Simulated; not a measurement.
# RbF, PBE: a self-consistent calculation at fixed positions

Program: an electronic-structure code (development build), plane waves with its own PAW datasets. The cell is strained, with displaced atoms. It was generated, and needn't be a real material.

## Input

Lengths are in Å, energies in eV and positions fractional. Keys for the starting density, mixing and convergence are left out.

```yaml
crystal:
  lattice:
    - [0.086286, 2.746436, 2.736221]
    - [2.801421, 0.019702, 2.802805]
    - [2.795197, 2.806796, 0.025926]
  atoms:
    - { symbol: Rb, position: [0.98871, 0.018164, 0.979821] }
    - { symbol: F, position: [0.563621, 0.489382, 0.496394] }
kpoints:
  mp_grid: { grid: [6, 6, 6], shift: [0.5, 0.0, 0.0] }
magnetization:
  spin_polarized: false
scf:
  occupations: { method: fermi_dirac }
  lower_state_search: "off"
hamiltonian:
  pseudopotentials: { kind: paw }
  xc: pbe
basis:
  ecutwfc: 420
```

## Result

- Free energy: -4078.1074 eV per cell, -2039.0537 eV per atom (its zero depends on the PAW datasets)
- Energy extrapolated to zero smearing: -4078.1074 eV per cell
- Valence electrons: 16
- k-points at the start of the run: 108
- Spin: not polarised

Electrons near each atom are the smooth valence density's integral over a sphere (radii in Å: Rb 1.40, F 0.96). The spheres may overlap, only waves up to 11 Å⁻¹ are summed, and the values aren't ionic charges.

| Atom | Electrons |
|---|---|
| Rb 1 | 7.52 |
| F 2 | 6.70 |

Long-wave Fourier components of the smooth valence density, as the integral over the cell of the density times exp(-iG·r), in electrons:

| h k l | d, Å | Re | Im |
|---|---|---|---|
| 1 1 1 | 3.237 | -0.95 | 2.15 |
| 0 1 0 | 3.206 | -1.25 | -0.90 |
| 0 0 1 | 3.196 | -1.28 | 0.44 |
| 1 0 0 | 3.104 | -0.87 | 2.51 |
| 1 0 1 | 2.766 | 8.65 | -1.24 |
| 1 1 0 | 2.755 | 8.77 | -1.91 |
| 0 1 1 | 2.753 | 9.03 | 0.52 |
| 1 2 1 | 1.981 | 5.59 | -1.01 |
| 1 1 2 | 1.980 | 5.51 | -0.75 |
| 0 1 -1 | 1.967 | 5.59 | -0.24 |
| 2 1 1 | 1.937 | 4.53 | -2.25 |
| 1 -1 0 | 1.923 | 4.97 | -1.42 |
| 1 0 -1 | 1.915 | 5.02 | -1.64 |
| 1 2 2 | 1.688 | -2.15 | 0.77 |

This state isn't known to be the ground state.
